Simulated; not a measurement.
# Gd4Sn2S10, r2SCAN: a self-consistent calculation at fixed positions

Program: an electronic-structure code (development build), plane waves with its own PAW datasets. The cell is strained, with displaced atoms. It was generated, and needn't be a real material.

## Input

Lengths are in Å, energies in eV and positions fractional. Keys for the starting density, mixing and convergence are left out.

```yaml
crystal:
  lattice:
    - [7.312077, 0.049897, 0.006723]
    - [0.072848, 11.26355, 0.111553]
    - [0.003322, 0.037761, 3.853557]
  atoms:
    - { symbol: Gd, position: [0.465075, 0.16208, 0.493728] }
    - { symbol: Gd, position: [0.533321, 0.842975, 0.562152] }
    - { symbol: Gd, position: [0.983019, 0.349011, 0.517079] }
    - { symbol: Gd, position: [0.043914, 0.660616, 0.438254] }
    - { symbol: Sn, position: [0.007367, 0.974302, 0.961688] }
    - { symbol: Sn, position: [0.473954, 0.47623, 0.952096] }
    - { symbol: S, position: [0.822619, 0.098713, 0.458972] }
    - { symbol: S, position: [0.168615, 0.939463, 0.524745] }
    - { symbol: S, position: [0.336572, 0.418657, 0.52736] }
    - { symbol: S, position: [0.664629, 0.597775, 0.559766] }
    - { symbol: S, position: [0.161573, 0.182585, 0.065734] }
    - { symbol: S, position: [0.823769, 0.835619, 0.954144] }
    - { symbol: S, position: [0.684308, 0.31402, 0.945172] }
    - { symbol: S, position: [0.359431, 0.685888, 0.028296] }
    - { symbol: S, position: [0.529486, 0.004841, 0.965246] }
    - { symbol: S, position: [0.018969, 0.522261, 0.884086] }
kpoints:
  mp_grid: { grid: [3, 2, 5], shift: [0.5, 0.5, 0.5] }
magnetization:
  spin_polarized: false
scf:
  occupations: { method: fermi_dirac }
  lower_state_search: standard
hamiltonian:
  pseudopotentials: { kind: paw }
  xc: r2scan
basis:
  ecutwfc: 500
```

## Result

- Free energy: -58504.1999 eV per cell, -3656.5125 eV per atom (its zero depends on the PAW datasets)
- Energy extrapolated to zero smearing: -58503.8733 eV per cell
- Valence electrons: 160
- k-points at the start of the run: 15
- Spin: not polarised

Electrons near each atom are the smooth valence density's integral over a sphere (radii in Å: Gd 1.40, Sn 1.40, S 1.32). The spheres may overlap, only waves up to 11 Å⁻¹ are summed, and the values aren't ionic charges.

| Atom | Electrons |
|---|---|
| Gd 1 | 15.86 |
| Gd 2 | 15.94 |
| Gd 3 | 15.88 |
| Gd 4 | 15.98 |
| Sn 5 | 12.87 |
| Sn 6 | 12.74 |
| S 7 | 5.34 |
| S 8 | 5.74 |
| S 9 | 5.85 |
| S 10 | 5.36 |
| S 11 | 5.37 |
| S 12 | 5.75 |
| S 13 | 5.46 |
| S 14 | 5.41 |
| S 15 | 5.58 |
| S 16 | 5.71 |

Long-wave Fourier components of the smooth valence density, as its integral over the cell times exp(-iG·r), in electrons:

| h k l | d, Å | Re | Im |
|---|---|---|---|
| 0 1 0 | 11.261 | 0.47 | 0.05 |
| 1 0 0 | 7.312 | -0.63 | -3.81 |
| 1 1 0 | 6.170 | -7.83 | 6.84 |
| 1 -1 0 | 6.096 | -5.80 | 1.58 |
| 0 2 0 | 5.631 | 4.60 | 5.26 |
| 1 2 0 | 4.490 | -6.01 | -1.74 |
| 1 -2 0 | 4.433 | 9.96 | -2.77 |
| 0 0 1 | 3.853 | -23.5 | 11.3 |
| 0 3 0 | 3.754 | 0.79 | 1.39 |
| 0 1 1 | 3.668 | 0.28 | 2.08 |
| 2 0 0 | 3.656 | 55.2 | -3.28 |
| 0 1 -1 | 3.624 | 2.80 | 2.44 |
| 2 1 0 | 3.491 | 10.2 | -1.92 |
| 2 -1 0 | 3.464 | -12.8 | -4.06 |

This state isn't known to be the ground state.
